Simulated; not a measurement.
# VAs, PBE +U: a self-consistent calculation at fixed positions

Program: an electronic-structure code (development build), plane waves with its own PAW datasets. The cell is a known structure type with other elements put in, at an estimated volume. It was generated, and needn't be a real material.

## Input

Lengths are in Å, energies in eV and positions fractional. Keys for the starting density, mixing and convergence are left out.

```yaml
crystal:
  lattice:
    - [0.0, 2.88380347, 2.88380347]
    - [2.88380347, 0.0, 2.88380347]
    - [2.88380347, 2.88380347, 0.0]
  atoms:
    - { symbol: V, position: [0.0, 0.0, 0.0], spin: 2.0 }
    - { symbol: As, position: [0.25, 0.25, 0.25] }
kpoints:
  mp_grid: { grid: [5, 5, 5], shift: [0.0, 0.0, 0.0] }
magnetization:
  spin_polarized: true
scf:
  occupations: { method: fermi_dirac, width: 0.0102 }
hamiltonian:
  pseudopotentials: { kind: paw }
  xc: pbe
  hubbard:
    projectors: all-electron-ortho-atomic
    sites: [{ species: V, l: d, u_eff: 4.88 }]
basis:
  ecutwfc: 420
```

## Result

- Free energy: -7764.8847 eV per cell, -3882.4424 eV per atom (its zero depends on the PAW datasets)
- Energy extrapolated to zero smearing: -7764.8846 eV per cell
- Valence electrons: 28
- k-points at the start of the run: 63 (the crystal's symmetry wasn't imposed)
- Spin: collinear
- Total spin moment of the cell: about 2.0 μB

Electrons near each atom are the smooth valence density's integral over a sphere (radii in Å: V 1.40, As 1.40). The spheres may overlap, only waves up to 11 Å⁻¹ are summed, and the values aren't ionic charges. The spin moments are the program's own, from other spheres that don't overlap.

| Atom | Electrons | Spin moment, μB |
|---|---|---|
| V 1 | 11.96 | 2.22 |
| As 2 | 14.31 | -0.32 |

Eigenvalues of the Hubbard occupation matrices (spin up; spin down):

- V 1 3d: 0.19 0.23 0.81 0.94 0.95; 0.04 0.04 0.11 0.13 0.13

Long-wave Fourier components of the smooth valence density, as its integral over the cell times exp(-iG·r), in electrons:

| h k l | d, Å | Re | Im |
|---|---|---|---|
| 0 0 1 | 3.330 | 8.84 | -10.8 |
| 0 1 0 | 3.330 | 8.86 | -10.9 |
| 1 0 0 | 3.330 | 8.86 | -10.9 |
| 1 1 1 | 3.330 | 8.84 | 10.8 |
| 0 1 1 | 2.884 | -1.72 | 0.00 |
| 1 0 1 | 2.884 | -1.72 | 0.00 |
| 1 1 0 | 2.884 | -1.74 | -0.05 |
| 0 1 -1 | 2.039 | 13.2 | 0.01 |
| 1 0 -1 | 2.039 | 13.2 | 0.01 |
| 1 1 2 | 2.039 | 13.2 | 0.00 |
| 1 2 1 | 2.039 | 13.2 | 0.01 |
| 1 -1 0 | 2.039 | 13.2 | 0.00 |
| 2 1 1 | 2.039 | 13.2 | 0.01 |
| 0 1 2 | 1.739 | 4.84 | 6.01 |

This state isn't known to be the ground state.
